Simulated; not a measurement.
# Ge3LaCo, PBE0: a self-consistent calculation at fixed positions

Program: an electronic-structure code (development build), plane waves with its own PAW datasets. The cell is strained, with displaced atoms. It was generated, and needn't be a real material.

## Input

Lengths are in Å, energies in eV and positions fractional. Keys for the starting density, mixing and convergence are left out.

```yaml
crystal:
  lattice:
    - [0.015938, 4.339584, -0.00599]
    - [4.361392, 0.015938, -0.045459]
    - [2.24023, 2.184556, -5.03653]
  atoms:
    - { symbol: Ge, position: [0.782511, 0.808417, 0.436843] }
    - { symbol: La, position: [0.359, 0.394756, 0.298726] }
    - { symbol: Ge, position: [0.576869, 0.138708, 0.796563] }
    - { symbol: Ge, position: [0.090201, 0.622253, 0.817482] }
    - { symbol: Co, position: [0.018643, 0.045482, 0.962257] }
kpoints:
  mp_grid: { grid: [3, 3, 2], shift: [0, 0, 0] }
magnetization:
  spin_polarized: false
scf:
  occupations: { method: fermi_dirac }
hamiltonian:
  pseudopotentials: { kind: paw }
  xc: pbe0
basis:
  ecutwfc: 420
```

## Result

The hybrid ran on the mesh above. Its free energy and density were then corrected to a 5×5×4 mesh, by adding the change that a PBE run showed between the two meshes.

- Free energy: -24267.5507 eV per cell, -4853.5101 eV per atom (its zero depends on the PAW datasets)
- Valence electrons: 70
- k-points at the start of the run: 10
- Spin: not polarised

Electrons near each atom are the smooth valence density's integral over a sphere (radii in Å: Ge 1.40, La 1.40, Co 1.39). The spheres may overlap, only waves up to 11 Å⁻¹ are summed, and the values aren't ionic charges.

| Atom | Electrons |
|---|---|
| Ge 1 | 12.93 |
| La 2 | 8.21 |
| Ge 3 | 13.05 |
| Ge 4 | 13.05 |
| Co 5 | 17.25 |

Long-wave Fourier components of the smooth valence density, as the integral over the cell of the density times exp(-iG·r), in electrons:

| h k l | d, Å | Re | Im |
|---|---|---|---|
| 0 0 1 | 5.010 | 9.88 | 14.4 |
| 0 1 1 | 4.029 | 12.6 | -5.95 |
| 1 0 1 | 3.986 | 14.7 | -6.07 |
| 1 0 0 | 3.978 | 12.3 | 3.83 |
| 0 1 0 | 3.968 | 12.3 | 1.92 |
| 1 1 1 | 3.087 | 6.83 | -2.60 |
| 1 -1 0 | 3.065 | 7.63 | -1.04 |
| 0 1 2 | 2.679 | 9.67 | 10.6 |
| 1 0 2 | 2.650 | 12.0 | 13.4 |
| 1 1 2 | 2.648 | -7.10 | -19.3 |
| 1 0 -1 | 2.643 | 9.29 | -12.7 |
| 1 -1 -1 | 2.629 | -9.28 | 18.0 |
| 0 1 -1 | 2.626 | 4.64 | -13.1 |
| 1 1 0 | 2.609 | -0.59 | 20.4 |

This state isn't known to be the ground state. Spin polarisation was switched off, and a magnetic state may lie much lower.
